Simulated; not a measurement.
# Re2B4, r2SCAN with spin-orbit coupling: a self-consistent calculation at fixed positions

Program: an electronic-structure code (development build), plane waves with its own PAW datasets. The cell is strained, with displaced atoms. It was generated, and needn't be a real material.

## Input

Lengths are in Å, energies in eV and positions fractional. Keys for the starting density, mixing and convergence are left out.

```yaml
crystal:
  lattice:
    - [1.408291, 2.480329, -0.006141]
    - [-1.489036, 2.526947, -0.001255]
    - [-0.012598, -0.011011, 7.463781]
  atoms:
    - { symbol: Re, position: [0.311272, 0.35605, 0.276446] }
    - { symbol: Re, position: [0.64458, 0.605763, 0.729318] }
    - { symbol: B, position: [0.241791, 0.421089, 0.557483] }
    - { symbol: B, position: [0.713625, 0.582036, 0.038799] }
    - { symbol: B, position: [0.347826, 0.312579, 0.952823] }
    - { symbol: B, position: [0.649938, 0.712834, 0.443616] }
kpoints:
  mp_grid: { grid: [7, 7, 3], shift: [0.5, 0.5, 0.0] }
magnetization:
  noncollinear: true
  spin_orbit: true
scf:
  occupations: { method: gaussian, width: 0.0165 }
hamiltonian:
  pseudopotentials: { kind: paw_fr }
  xc: r2scan
basis:
  ecutwfc: 500
```

## Result

- Free energy: -22338.9709 eV per cell, -3723.1618 eV per atom (its zero depends on the PAW datasets)
- Energy extrapolated to zero smearing: -22338.9707 eV per cell
- Valence electrons: 42
- k-points at the start of the run: 74
- Spin: spinor wavefunctions, with every site's spin moment under 0.01 μB

Electrons near each atom are the smooth valence density's integral over a sphere (radii in Å: Re 1.40, B 1.15). The spheres may overlap, only waves up to 11 Å⁻¹ are summed, and the values aren't ionic charges.

| Atom | Electrons |
|---|---|
| Re 1 | 14.34 |
| Re 2 | 14.43 |
| B 3 | 3.94 |
| B 4 | 3.29 |
| B 5 | 3.34 |
| B 6 | 3.85 |

Long-wave Fourier components of the smooth valence density, as its integral over the cell times exp(-iG·r), in electrons:

| h k l | d, Å | Re | Im |
|---|---|---|---|
| 0 0 1 | 7.464 | -3.86 | 0.23 |
| 0 0 2 | 3.732 | -13.2 | 0.86 |
| 0 1 0 | 2.542 | -12.1 | -1.04 |
| 1 1 0 | 2.503 | -5.30 | -0.86 |
| 0 0 3 | 2.488 | 6.16 | -0.19 |
| 1 0 0 | 2.473 | -7.68 | -0.93 |
| 0 1 1 | 2.408 | -6.65 | -1.76 |
| 0 1 -1 | 2.406 | 9.02 | 0.71 |
| 1 1 -1 | 2.375 | -9.45 | -3.22 |
| 1 1 1 | 2.371 | 11.2 | 2.68 |
| 1 0 -1 | 2.350 | 9.86 | 1.94 |
| 1 0 1 | 2.344 | -8.51 | -0.75 |
| 0 1 2 | 2.103 | 7.31 | 1.21 |
| 0 1 -2 | 2.100 | 3.50 | 0.28 |

This state isn't known to be the ground state.
